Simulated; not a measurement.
# In2HgAu4, a composed functional: a self-consistent calculation at fixed positions

Program: an electronic-structure code (development build), plane waves with its own PAW datasets. The cell is a known structure type with other elements put in, then strained and with its atoms displaced. It was generated, and needn't be a real material.

## Input

Lengths are in Å, energies in eV and positions fractional. Keys for the starting density, mixing and convergence are left out.

```yaml
crystal:
  lattice:
    - [-0.004593, 5.660757, 0.064038]
    - [5.710793, -0.004593, -0.045315]
    - [2.898408, 2.764055, -5.614813]
  atoms:
    - { symbol: In, position: [0.754806, 0.253062, 0.496423] }
    - { symbol: Hg, position: [0.999217, 0.994271, 0.998055] }
    - { symbol: Au, position: [0.363426, 0.406511, 0.739516] }
    - { symbol: Au, position: [0.592975, 0.08548, 0.277605] }
    - { symbol: Au, position: [0.910303, 0.865184, 0.726754] }
    - { symbol: Au, position: [0.132985, 0.635806, 0.275176] }
    - { symbol: In, position: [0.501534, 0.510713, 0.997109] }
kpoints:
  mp_grid: { grid: [2, 2, 2], shift: [0, 0, 0] }
magnetization:
  spin_polarized: false
scf:
  occupations: { method: fermi_dirac }
hamiltonian:
  pseudopotentials: { kind: paw }
  xc:
    exchange: hjs_pbesol
    correlation: pbesol
    exx: { coeff: 0.251, omega: 0.182 }
basis:
  ecutwfc: 420
```

## Result

The hybrid ran on the mesh above. Its free energy and density were then corrected to a 4×4×3 mesh, by adding the change that a PBEsol run showed between the two meshes.

- Free energy: -76990.2335 eV per cell, -10998.6048 eV per atom (its zero depends on the PAW datasets)
- Valence electrons: 122
- k-points at the start of the run: 8
- Spin: not polarised

Electrons near each atom are the smooth valence density's integral over a sphere (radii in Å: In 1.40, Hg 1.40, Au 1.40). The spheres may overlap, only waves up to 11 Å⁻¹ are summed, and the values aren't ionic charges.

| Atom | Electrons |
|---|---|
| In 1 | 11.72 |
| Hg 2 | 18.90 |
| Au 3 | 17.96 |
| Au 4 | 17.93 |
| Au 5 | 18.00 |
| Au 6 | 17.98 |
| In 7 | 11.72 |

Long-wave Fourier components of the smooth valence density, as its integral over the cell times exp(-iG·r), in electrons:

| h k l | d, Å | Re | Im |
|---|---|---|---|
| 0 0 1 | 5.623 | 8.40 | 0.41 |
| 0 1 1 | 5.125 | 5.71 | 4.21 |
| 1 0 0 | 5.102 | 7.05 | 4.08 |
| 0 1 0 | 5.059 | 6.59 | -2.21 |
| 1 0 1 | 5.010 | 6.12 | -4.87 |
| 1 -1 0 | 4.022 | 14.1 | 0.42 |
| 1 1 1 | 4.017 | 14.1 | 1.57 |
| 1 -1 -1 | 3.315 | 30.9 | -49.7 |
| 1 1 0 | 3.276 | 29.0 | 48.4 |
| 1 1 2 | 3.261 | 27.1 | -48.4 |
| 1 -1 1 | 3.230 | 31.2 | 49.1 |
| 1 0 -1 | 3.158 | 3.85 | -12.0 |
| 0 1 2 | 3.157 | 6.51 | -11.6 |
| 0 1 -1 | 3.111 | 3.85 | 11.9 |

This state isn't known to be the ground state.
